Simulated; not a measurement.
# Mo2VN8Cs, PBE: a self-consistent calculation at fixed positions

Program: an electronic-structure code (development build), plane waves with its own PAW datasets. The cell is a slab in vacuum. It was generated, and needn't be a real material.

## Input

Lengths are in Å, energies in eV and positions fractional. Keys for the starting density, mixing and convergence are left out.

```yaml
crystal:
  lattice:
    - [5.716976, 0.0, 0.0]
    - [0.06765, 8.096118, 0.0]
    - [0.0, 0.0, 15.32791]
  atoms:
    - { symbol: Mo, position: [0.953755, 0.285186, 0.239224] }
    - { symbol: Mo, position: [0.459792, 0.709217, 0.131183] }
    - { symbol: V, position: [0.976799, 0.493984, 0.027067] }
    - { symbol: "N", position: [0.969525, 0.076376, 0.239074] }
    - { symbol: "N", position: [0.465217, 0.928936, 0.135469] }
    - { symbol: Cs, position: [0.967814, 0.999144, 0.024067] }
    - { symbol: "N", position: [0.707071, 0.648314, 0.077146] }
    - { symbol: "N", position: [0.206654, 0.642564, 0.078913] }
    - { symbol: "N", position: [0.463534, 0.655032, 0.244667] }
    - { symbol: "N", position: [0.697598, 0.356486, 0.303638] }
    - { symbol: "N", position: [0.955581, 0.358116, 0.132212] }
    - { symbol: "N", position: [0.212772, 0.358381, 0.293996] }
kpoints:
  mp_grid: { grid: [3, 3, 1], shift: [0.0, 0.5, 0.0] }
magnetization:
  spin_polarized: false
scf:
  occupations: { method: fermi_dirac }
  lower_state_search: "off"
hamiltonian:
  pseudopotentials: { kind: paw }
  xc: pbe
basis:
  ecutwfc: 420
```

## Result

- Free energy: -21549.9978 eV per cell, -1795.8332 eV per atom (its zero depends on the PAW datasets)
- Energy extrapolated to zero smearing: -21549.7633 eV per cell
- Valence electrons: 90
- k-points at the start of the run: 5
- Spin: not polarised

Electrons near each atom are the smooth valence density's integral over a sphere (radii in Å: Mo 1.40, V 1.40, N 1.02, Cs 1.40). The spheres may overlap, only waves up to 11 Å⁻¹ are summed, and the values aren't ionic charges.

| Atom | Electrons |
|---|---|
| Mo 1 | 14.63 |
| Mo 2 | 14.76 |
| V 3 | 12.22 |
| N 4 | 4.81 |
| N 5 | 4.69 |
| Cs 6 | 6.68 |
| N 7 | 4.96 |
| N 8 | 4.96 |
| N 9 | 4.57 |
| N 10 | 4.47 |
| N 11 | 4.95 |
| N 12 | 4.54 |

Long-wave Fourier components of the smooth valence density, as its integral over the cell times exp(-iG·r), in electrons:

| h k l | d, Å | Re | Im |
|---|---|---|---|
| 0 0 1 | 15.328 | 43.6 | -58.7 |
| 0 1 0 | 8.096 | -19.3 | -0.05 |
| 0 0 2 | 7.664 | -8.07 | -33.4 |
| 0 1 1 | 7.159 | -15.2 | 26.3 |
| 0 1 -1 | 7.159 | -2.82 | 3.02 |
| 1 0 0 | 5.717 | 16.4 | 3.25 |
| 0 1 2 | 5.566 | 15.5 | 22.8 |
| 0 1 -2 | 5.566 | -19.6 | 13.1 |
| 1 0 1 | 5.356 | 11.6 | -3.95 |
| 1 0 -1 | 5.356 | 8.81 | 6.21 |
| 0 0 3 | 5.109 | 3.19 | -4.53 |
| 1 1 0 | 4.688 | 3.30 | -30.6 |
| 1 -1 0 | 4.652 | -12.4 | 29.5 |
| 1 0 2 | 4.582 | 4.44 | 3.19 |

This state isn't known to be the ground state.
